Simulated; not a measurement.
# Zn2Dy4Si4, r2SCAN: a self-consistent calculation at fixed positions

Program: an electronic-structure code (development build), plane waves with its own PAW datasets. The cell is a known structure type with other elements put in, at an estimated volume. It was generated, and needn't be a real material.

## Input

Lengths are in Å, energies in eV and positions fractional. Keys for the starting density, mixing and convergence are left out.

```yaml
crystal:
  lattice:
    - [7.049935, 0.0, 0.0]
    - [0.0, 7.049935, 0.0]
    - [0.0, 0.0, 4.138707]
  atoms:
    - { symbol: Zn, position: [0.0, 0.0, 0.0] }
    - { symbol: Zn, position: [0.5, 0.5, 0.0] }
    - { symbol: Dy, position: [0.1782, 0.6782, 0.5] }
    - { symbol: Dy, position: [0.3218, 0.1782, 0.5] }
    - { symbol: Dy, position: [0.8218, 0.3218, 0.5] }
    - { symbol: Dy, position: [0.6782, 0.8218, 0.5] }
    - { symbol: Si, position: [0.38163, 0.88163, 0.0] }
    - { symbol: Si, position: [0.11837, 0.38163, 0.0] }
    - { symbol: Si, position: [0.61837, 0.11837, 0.0] }
    - { symbol: Si, position: [0.88163, 0.61837, 0.0] }
kpoints:
  mp_grid: { grid: [3, 3, 4], shift: [0.0, 0.0, 0.0] }
magnetization:
  spin_polarized: false
scf:
  occupations: { method: gaussian, width: 0.1817 }
  lower_state_search: standard
hamiltonian:
  pseudopotentials: { kind: paw }
  xc: r2scan
basis:
  ecutwfc: 500
```

## Result

- Free energy: -51667.3559 eV per cell, -5166.7356 eV per atom (its zero depends on the PAW datasets)
- Energy extrapolated to zero smearing: -51666.9774 eV per cell
- Valence electrons: 120
- k-points at the start of the run: 19 (the crystal's symmetry wasn't imposed)
- Spin: not polarised

Electrons near each atom are the smooth valence density's integral over a sphere (radii in Å: Zn 1.40, Dy 1.40, Si 1.40). The spheres may overlap, only waves up to 11 Å⁻¹ are summed, and the values aren't ionic charges.

| Atom | Electrons |
|---|---|
| Zn 1 | 11.15 |
| Zn 2 | 11.15 |
| Dy 3 | 17.89 |
| Dy 4 | 17.89 |
| Dy 5 | 17.89 |
| Dy 6 | 17.89 |
| Si 7 | 3.48 |
| Si 8 | 3.48 |
| Si 9 | 3.48 |
| Si 10 | 3.48 |

Long-wave Fourier components of the smooth valence density, as its integral over the cell times exp(-iG·r), in electrons:

| h k l | d, Å | Re | Im |
|---|---|---|---|
| 1 1 0 | 4.985 | 2.59 | 0.00 |
| 1 -1 0 | 4.985 | 2.59 | 0.00 |
| 0 0 1 | 4.139 | -33.0 | 0.00 |
| 0 2 0 | 3.525 | -15.7 | 0.00 |
| 2 0 0 | 3.525 | -15.7 | 0.00 |
| 1 1 1 | 3.184 | 24.6 | 0.00 |
| 1 1 -1 | 3.184 | 24.6 | 0.00 |
| 1 -1 1 | 3.184 | 24.6 | 0.00 |
| 1 -1 -1 | 3.184 | 24.6 | 0.00 |
| 1 2 0 | 3.153 | -33.3 | 0.00 |
| 1 -2 0 | 3.153 | 33.3 | 0.00 |
| 2 1 0 | 3.153 | 33.3 | 0.00 |
| 2 -1 0 | 3.153 | -33.3 | 0.00 |
| 0 2 1 | 2.683 | 44.7 | 0.00 |

This state isn't known to be the ground state.
